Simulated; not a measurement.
# SnUNi, LDA +U with spin-orbit coupling: a self-consistent calculation at fixed positions

Program: an electronic-structure code (development build), plane waves with its own PAW datasets. The cell matches entry 1522659 of the Crystallography Open Database, at 1.047 times its volume per atom.

## Input

Lengths are in Å, energies in eV and positions fractional. Keys for the starting density, mixing and convergence are left out.

```yaml
crystal:
  lattice:
    - [0.0, 3.24159323, 3.24159323]
    - [3.24159323, 0.0, 3.24159323]
    - [3.24159323, 3.24159323, 0.0]
  atoms:
    - { symbol: Sn, position: [0.0, 0.0, 0.0] }
    - { symbol: U, position: [0.5, 0.5, 0.5], spin: 2, spin_axis: [0.7917, 0.6066, -0.07244] }
    - { symbol: Ni, position: [0.25, 0.25, 0.25], spin: 2, spin_axis: [0.7917, 0.6066, -0.07244] }
kpoints:
  mp_grid: { grid: [5, 5, 5], shift: [0.0, 0.0, 0.0] }
magnetization:
  noncollinear: true
  spin_orbit: true
scf:
  occupations: { method: fermi_dirac, width: 0.092 }
hamiltonian:
  pseudopotentials: { kind: paw_fr }
  xc: lda
  hubbard:
    projectors: all-electron-ortho-atomic
    sites: [{ species: U, l: f, u_eff: 6.04 }]
basis:
  ecutwfc: 420
```

## Result

- Free energy: -25448.4413 eV per cell, -8482.8138 eV per atom (its zero depends on the PAW datasets)
- Energy extrapolated to zero smearing: -25448.4340 eV per cell
- Valence electrons: 46
- k-points at the start of the run: 125
- Spin: spinor wavefunctions
- Total spin moment of the cell: about (0.5, 1.1, 0.0) μB

Electrons near each atom are the smooth valence density's integral over a sphere (radii in Å: Sn 1.40, U 1.40, Ni 1.38). The spheres may overlap, only waves up to 11 Å⁻¹ are summed, and the values aren't ionic charges. The spin moments are the program's own, under a smooth weight round each atom that overlaps its neighbours', so an atom can show some of a neighbour's spin and they needn't add up to the total.

| Atom | Electrons | Spin moment (x, y, z), μB |
|---|---|---|
| Sn 1 | 12.44 | 0.00, -0.01, 0.00 |
| U 2 | 10.76 | 0.43, 0.91, -0.01 |
| Ni 3 | 17.76 | -0.01, -0.02, 0.00 |

Eigenvalues of the Hubbard occupation matrices (spin and orbital together):

- U 2 5f: 0.01 0.02 0.02 0.02 0.02 0.02 0.02 0.02 0.02 0.03 0.03 0.03 0.99 0.99

Long-wave Fourier components of the smooth valence density, as the integral over the cell of the density times exp(-iG·r), in electrons:

| h k l | d, Å | Re | Im |
|---|---|---|---|
| 0 0 1 | 3.743 | 2.36 | -15.0 |
| 0 1 0 | 3.743 | 2.36 | -15.0 |
| 1 0 0 | 3.743 | 2.36 | -15.0 |
| 1 1 1 | 3.743 | 2.36 | 15.0 |
| 0 1 1 | 3.242 | 0.61 | 0.00 |
| 1 0 1 | 3.242 | 0.62 | 0.00 |
| 1 1 0 | 3.242 | 0.61 | 0.00 |
| 0 1 -1 | 2.292 | 20.8 | 0.00 |
| 1 0 -1 | 2.292 | 20.8 | 0.00 |
| 1 1 2 | 2.292 | 20.8 | 0.00 |
| 1 2 1 | 2.292 | 20.8 | 0.00 |
| 1 -1 0 | 2.292 | 20.8 | 0.00 |
| 2 1 1 | 2.292 | 20.8 | 0.00 |
| 0 1 2 | 1.955 | 3.17 | 10.2 |

This state isn't known to be the ground state. An open f shell has many self-consistent states, and a run often ends in a higher one.
